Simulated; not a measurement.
# Ag, a composed functional: a self-consistent calculation at fixed positions

Program: an electronic-structure code (development build), plane waves with its own PAW datasets. The system is an isolated atom, molecule or cluster in a periodic box.

## Input

Lengths are in Å, energies in eV and positions fractional. Keys for the starting density, mixing and convergence are left out.

```yaml
crystal:
  lattice:
    - [9.260357, 0.0, 0.0]
    - [0.0, 9.25132, 0.0]
    - [0.0, 0.0, 8.978003]
  atoms:
    - { symbol: Ag, position: [0.5, 0.5, 0.5], spin: 1.0 }
kpoints:
  mp_grid: { grid: [1, 1, 1], shift: [0, 0, 0] }
magnetization:
  spin_polarized: true
scf:
  occupations: { method: fermi_dirac, width: 0.0123 }
hamiltonian:
  pseudopotentials: { kind: paw }
  xc: { preset: r2scan0, exx: 0.206 }
basis:
  ecutwfc: 500
```

## Result

- Free energy: -7600.8276 eV per cell, -7600.8276 eV per atom (its zero depends on the PAW datasets)
- Valence electrons: 19
- k-points at the start of the run: 1
- Spin: collinear
- Total spin moment of the cell: about 1.0 μB

Electrons near each atom are the smooth valence density's integral over a sphere (radii in Å: Ag 1.40). The spheres may overlap, only waves up to 11 Å⁻¹ are summed, and the values aren't ionic charges. The spin moments are the program's own, from other spheres that don't overlap.

| Atom | Electrons | Spin moment, μB |
|---|---|---|
| Ag 1 | 17.82 | 0.99 |

Long-wave Fourier components of the smooth valence density, as its integral over the cell times exp(-iG·r), in electrons:

| h k l | d, Å | Re | Im |
|---|---|---|---|
| 1 0 0 | 9.260 | -18.1 | 0.00 |
| 0 1 0 | 9.251 | -18.1 | 0.00 |
| 0 0 1 | 8.978 | -18.0 | 0.00 |
| 1 1 0 | 6.545 | 17.3 | 0.00 |
| 1 -1 0 | 6.545 | 17.3 | 0.00 |
| 1 0 1 | 6.446 | 17.2 | 0.00 |
| 1 0 -1 | 6.446 | 17.2 | 0.00 |
| 0 1 1 | 6.443 | 17.2 | 0.00 |
| 0 1 -1 | 6.443 | 17.2 | 0.00 |
| 1 1 1 | 5.289 | -16.5 | 0.00 |
| 1 1 -1 | 5.289 | -16.5 | 0.00 |
| 1 -1 1 | 5.289 | -16.5 | 0.00 |
| 1 -1 -1 | 5.289 | -16.5 | 0.00 |
| 2 0 0 | 4.630 | 15.8 | 0.00 |

This state isn't known to be the ground state.
